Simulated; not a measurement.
# Se2LiV, PBEsol with spin-orbit coupling: a self-consistent calculation at fixed positions

Program: an electronic-structure code (development build), plane waves with its own PAW datasets. The cell is a known structure type with other elements put in, then strained and with its atoms displaced. It was generated, and needn't be a real material.

## Input

Lengths are in Å, energies in eV and positions fractional. Keys for the starting density, mixing and convergence are left out.

```yaml
crystal:
  lattice:
    - [3.471502, 0.000128, -0.004482]
    - [-1.73564, 3.006413, -0.008545]
    - [-0.008139, -0.022616, 6.317715]
  atoms:
    - { symbol: Se, position: [0.323567, 0.67733, 0.230405] }
    - { symbol: Se, position: [0.697936, 0.340742, 0.770146] }
    - { symbol: Li, position: [0.001606, 0.020024, 0.496797] }
    - { symbol: V, position: [0.008901, 0.020686, 0.996879], spin: 2, spin_axis: [-0.00129, -0.00358, 0.99999] }
kpoints:
  mp_grid: { grid: [6, 6, 3], shift: [0.0, 0.0, 0.5] }
magnetization:
  noncollinear: true
  spin_orbit: true
scf:
  occupations: { method: fermi_dirac }
hamiltonian:
  pseudopotentials: { kind: paw_fr }
  xc: pbesol
basis:
  ecutwfc: 420
```

## Result

- Free energy: -13940.6213 eV per cell, -3485.1553 eV per atom (its zero depends on the PAW datasets)
- Energy extrapolated to zero smearing: -13940.5826 eV per cell
- Valence electrons: 48
- k-points at the start of the run: 108
- Spin: spinor wavefunctions, with every site's spin moment under 0.01 μB

Electrons near each atom are the smooth valence density's integral over a sphere (radii in Å: Se 1.40, Li 1.40, V 1.40). The spheres may overlap, only waves up to 11 Å⁻¹ are summed, and the values aren't ionic charges.

| Atom | Electrons |
|---|---|
| Se 1 | 15.24 |
| Se 2 | 15.26 |
| Li 3 | 2.88 |
| V 4 | 12.45 |

Long-wave Fourier components of the smooth valence density, as its integral over the cell times exp(-iG·r), in electrons:

| h k l | d, Å | Re | Im |
|---|---|---|---|
| 0 0 1 | 6.318 | 12.6 | 0.17 |
| 0 0 2 | 3.159 | -11.4 | 0.49 |
| 1 0 0 | 3.006 | 1.83 | 0.09 |
| 0 1 0 | 3.006 | -0.58 | -0.72 |
| 1 -1 0 | 3.006 | -3.26 | 0.99 |
| 0 1 -1 | 2.722 | -12.9 | 0.13 |
| 1 0 -1 | 2.721 | 23.6 | -1.70 |
| 1 -1 1 | 2.716 | 20.3 | 0.31 |
| 1 -1 -1 | 2.713 | -11.5 | 0.42 |
| 1 0 1 | 2.709 | -13.6 | 1.06 |
| 0 1 1 | 2.707 | 22.2 | -1.62 |
| 0 1 -2 | 2.186 | 12.1 | -1.55 |
| 1 0 -2 | 2.184 | 17.9 | -1.32 |
| 1 -1 2 | 2.179 | 21.0 | 0.76 |

This state isn't known to be the ground state.
